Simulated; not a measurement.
# SiLiAl, PBE: a self-consistent calculation at fixed positions

Program: an electronic-structure code (development build), plane waves with its own PAW datasets. The cell is a known structure type with other elements put in, at an estimated volume. It was generated, and needn't be a real material.

## Input

Lengths are in Å, energies in eV and positions fractional. Keys for the starting density, mixing and convergence are left out.

```yaml
crystal:
  lattice:
    - [0.0, 2.90573, 2.90573]
    - [2.90573, 0.0, 2.90573]
    - [2.90573, 2.90573, 0.0]
  atoms:
    - { symbol: Si, position: [0.5, 0.5, 0.5] }
    - { symbol: Li, position: [0.75, 0.75, 0.75] }
    - { symbol: Al, position: [0.25, 0.25, 0.25] }
kpoints:
  mp_grid: { grid: [5, 5, 5], shift: [0.0, 0.0, 0.0] }
magnetization:
  spin_polarized: false
scf:
  occupations: { method: fermi_dirac, width: 0.0409 }
  lower_state_search: "off"
hamiltonian:
  pseudopotentials: { kind: paw }
  xc: pbe
basis:
  ecutwfc: 420
```

## Result

- Free energy: -1378.5722 eV per cell, -459.5241 eV per atom (its zero depends on the PAW datasets)
- Energy extrapolated to zero smearing: -1378.5716 eV per cell
- Valence electrons: 10
- k-points at the start of the run: 10
- Spin: not polarised

Electrons near each atom are the smooth valence density's integral over a sphere (radii in Å: Si 1.40, Li 1.40, Al 1.40). The spheres may overlap, only waves up to 11 Å⁻¹ are summed, and the values aren't ionic charges.

| Atom | Electrons |
|---|---|
| Si 1 | 3.54 |
| Li 2 | 3.01 |
| Al 3 | 2.18 |

Long-wave Fourier components of the smooth valence density, as its integral over the cell times exp(-iG·r), in electrons:

| h k l | d, Å | Re | Im |
|---|---|---|---|
| 0 0 1 | 3.355 | -1.52 | 1.22 |
| 0 1 0 | 3.355 | -1.52 | 1.22 |
| 1 0 0 | 3.355 | -1.52 | 1.22 |
| 1 1 1 | 3.355 | -1.52 | -1.22 |
| 0 1 1 | 2.906 | -1.23 | 0.00 |
| 1 0 1 | 2.906 | -1.23 | 0.00 |
| 1 1 0 | 2.906 | -1.23 | 0.00 |
| 0 1 -1 | 2.055 | 1.44 | 0.00 |
| 1 0 -1 | 2.055 | 1.44 | 0.00 |
| 1 1 2 | 2.055 | 1.44 | 0.00 |
| 1 2 1 | 2.055 | 1.44 | 0.00 |
| 1 -1 0 | 2.055 | 1.44 | 0.00 |
| 2 1 1 | 2.055 | 1.44 | 0.00 |
| 0 1 2 | 1.752 | 0.22 | -1.57 |

This state isn't known to be the ground state.
